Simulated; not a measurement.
# Cl6Se2SbI3, r2SCAN: a self-consistent calculation at fixed positions

Program: an electronic-structure code (development build), plane waves with its own PAW datasets. The cell is a known structure type with other elements put in, at an estimated volume. It was generated, and needn't be a real material.

## Input

Lengths are in Å, energies in eV and positions fractional. Keys for the starting density, mixing and convergence are left out.

```yaml
crystal:
  lattice:
    - [7.041586, 0.0, 0.0]
    - [1.099157, 7.043215, 0.0]
    - [0.934076, 0.127276, 7.595445]
  atoms:
    - { symbol: Cl, position: [0.71297, 0.69571, 0.44137] }
    - { symbol: Cl, position: [0.28703, 0.30429, 0.55863] }
    - { symbol: Cl, position: [0.84648, 0.2263, 0.49574] }
    - { symbol: Cl, position: [0.15352, 0.7737, 0.50426] }
    - { symbol: Se, position: [0.49223, 0.24783, 0.90691] }
    - { symbol: Se, position: [0.50777, 0.75217, 0.09309] }
    - { symbol: Sb, position: [0.0, 0.5, 0.5] }
    - { symbol: I, position: [0.66146, 0.23133, 0.16842] }
    - { symbol: I, position: [0.33854, 0.76867, 0.83158] }
    - { symbol: I, position: [0.0, 0.0, 0.0] }
    - { symbol: Cl, position: [0.09859, 0.47391, 0.19884] }
    - { symbol: Cl, position: [0.90141, 0.52609, 0.80116] }
kpoints:
  mp_grid: { grid: [3, 3, 3], shift: [0.0, 0.0, 0.5] }
magnetization:
  spin_polarized: false
scf:
  occupations: { method: fermi_dirac, width: 0.0687 }
  lower_state_search: "off"
hamiltonian:
  pseudopotentials: { kind: paw }
  xc: r2scan
basis:
  ecutwfc: 500
```

## Result

- Free energy: -46543.6875 eV per cell, -3878.6406 eV per atom (its zero depends on the PAW datasets)
- Energy extrapolated to zero smearing: -46543.5988 eV per cell
- Valence electrons: 140
- k-points at the start of the run: 14
- Spin: not polarised

Electrons near each atom are the smooth valence density's integral over a sphere (radii in Å: Cl 1.28, Se 1.40, Sb 1.40, I 1.40). The spheres may overlap, only waves up to 11 Å⁻¹ are summed, and the values aren't ionic charges.

| Atom | Electrons |
|---|---|
| Cl 1 | 6.24 |
| Cl 2 | 6.24 |
| Cl 3 | 6.24 |
| Cl 4 | 6.24 |
| Se 5 | 14.80 |
| Se 6 | 14.80 |
| Sb 7 | 13.31 |
| I 8 | 15.00 |
| I 9 | 15.00 |
| I 10 | 15.00 |
| Cl 11 | 6.25 |
| Cl 12 | 6.25 |

Long-wave Fourier components of the smooth valence density, as its integral over the cell times exp(-iG·r), in electrons:

| h k l | d, Å | Re | Im |
|---|---|---|---|
| 0 0 1 | 7.595 | 21.6 | 0.00 |
| 0 1 0 | 7.042 | -8.52 | 0.00 |
| 1 0 0 | 6.909 | -2.74 | 0.00 |
| 1 0 1 | 5.441 | -10.3 | 0.00 |
| 1 1 0 | 5.353 | 12.6 | 0.00 |
| 0 1 1 | 5.208 | 19.2 | 0.00 |
| 0 1 -1 | 5.122 | 32.7 | 0.00 |
| 1 0 -1 | 4.835 | -47.0 | 0.00 |
| 1 1 1 | 4.607 | 30.8 | 0.00 |
| 1 -1 0 | 4.597 | -25.3 | 0.00 |
| 1 1 -1 | 4.175 | 26.1 | 0.00 |
| 1 -1 1 | 4.056 | 19.6 | 0.00 |
| 1 -1 -1 | 3.820 | -2.05 | 0.00 |
| 0 0 2 | 3.798 | 27.9 | 0.00 |

This state isn't known to be the ground state.
